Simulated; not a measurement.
# Zn2Ni2Cu4Hg6Ti2, PBE: a self-consistent calculation at fixed positions

Program: an electronic-structure code (development build), plane waves with its own PAW datasets. The cell is a stack of two films. It was generated, and needn't be a real material.

## Input

Lengths are in Å, energies in eV and positions fractional. Keys for the starting density, mixing and convergence are left out.

```yaml
crystal:
  lattice:
    - [4.03583, 0.031185, -0.004814]
    - [-0.031185, -3.991269, 0.008607]
    - [-0.020857, -0.037294, 17.354501]
  atoms:
    - { symbol: Zn, position: [0.10794, 0.567029, 0.0443] }
    - { symbol: Zn, position: [0.103844, 0.569731, 0.199629] }
    - { symbol: Ni, position: [0.120099, 0.1013, 0.120557] }
    - { symbol: Ni, position: [0.138774, 0.087818, 0.282689] }
    - { symbol: Cu, position: [0.619485, 0.598808, 0.112305] }
    - { symbol: Cu, position: [0.608698, 0.616436, 0.276612] }
    - { symbol: Cu, position: [0.623923, 0.074855, 0.039753] }
    - { symbol: Cu, position: [0.64531, 0.074285, 0.199062] }
    - { symbol: Hg, position: [0.324496, 0.22308, 0.586168] }
    - { symbol: Hg, position: [0.342176, 0.234963, 0.908457] }
    - { symbol: Hg, position: [0.33646, 0.716251, 0.428065] }
    - { symbol: Hg, position: [0.327164, 0.744194, 0.74137] }
    - { symbol: Hg, position: [0.829356, 0.23126, 0.420938] }
    - { symbol: Hg, position: [0.831988, 0.23954, 0.746802] }
    - { symbol: Ti, position: [0.813933, 0.727545, 0.584138] }
    - { symbol: Ti, position: [0.8128, 0.719306, 0.906992] }
kpoints:
  mp_grid: { grid: [5, 5, 1], shift: [0.5, 0.5, 0.0] }
magnetization:
  spin_polarized: false
scf:
  occupations: { method: fermi_dirac }
  lower_state_search: "off"
hamiltonian:
  pseudopotentials: { kind: paw }
  xc: pbe
basis:
  ecutwfc: 420
```

## Result

- Free energy: -132694.7805 eV per cell, -8293.4238 eV per atom (its zero depends on the PAW datasets)
- Energy extrapolated to zero smearing: -132694.5626 eV per cell
- Valence electrons: 280
- k-points at the start of the run: 13
- Spin: not polarised

Electrons near each atom are the smooth valence density's integral over a sphere (radii in Å: Zn 1.40, Ni 1.38, Cu 1.40, Hg 1.40, Ti 1.40). The spheres may overlap, only waves up to 11 Å⁻¹ are summed, and the values aren't ionic charges.

| Atom | Electrons |
|---|---|
| Zn 1 | 11.56 |
| Zn 2 | 11.73 |
| Ni 3 | 17.87 |
| Ni 4 | 17.46 |
| Cu 5 | 18.91 |
| Cu 6 | 18.55 |
| Cu 7 | 18.68 |
| Cu 8 | 18.90 |
| Hg 9 | 18.68 |
| Hg 10 | 18.73 |
| Hg 11 | 18.62 |
| Hg 12 | 18.61 |
| Hg 13 | 18.63 |
| Hg 14 | 18.61 |
| Ti 15 | 10.54 |
| Ti 16 | 10.61 |

Long-wave Fourier components of the smooth valence density, as its integral over the cell times exp(-iG·r), in electrons:

| h k l | d, Å | Re | Im |
|---|---|---|---|
| 0 0 1 | 17.354 | 22.6 | -42.9 |
| 0 0 2 | 8.677 | -16.7 | -26.1 |
| 0 0 3 | 5.785 | -9.51 | -16.3 |
| 0 0 4 | 4.339 | 4.08 | 5.66 |
| 1 0 0 | 4.035 | -18.3 | 1.41 |
| 0 1 0 | 3.991 | 11.5 | -16.5 |
| 1 0 -1 | 3.933 | -18.4 | 8.42 |
| 1 0 1 | 3.929 | 6.74 | 11.7 |
| 0 1 1 | 3.893 | 10.6 | -10.4 |
| 0 1 -1 | 3.886 | 0.59 | 1.12 |
| 1 0 -2 | 3.662 | -10.5 | -5.62 |
| 1 0 2 | 3.656 | 0.47 | -0.97 |
| 0 1 2 | 3.632 | -3.44 | -12.7 |
| 0 1 -2 | 3.620 | -0.77 | -0.68 |

This state isn't known to be the ground state.
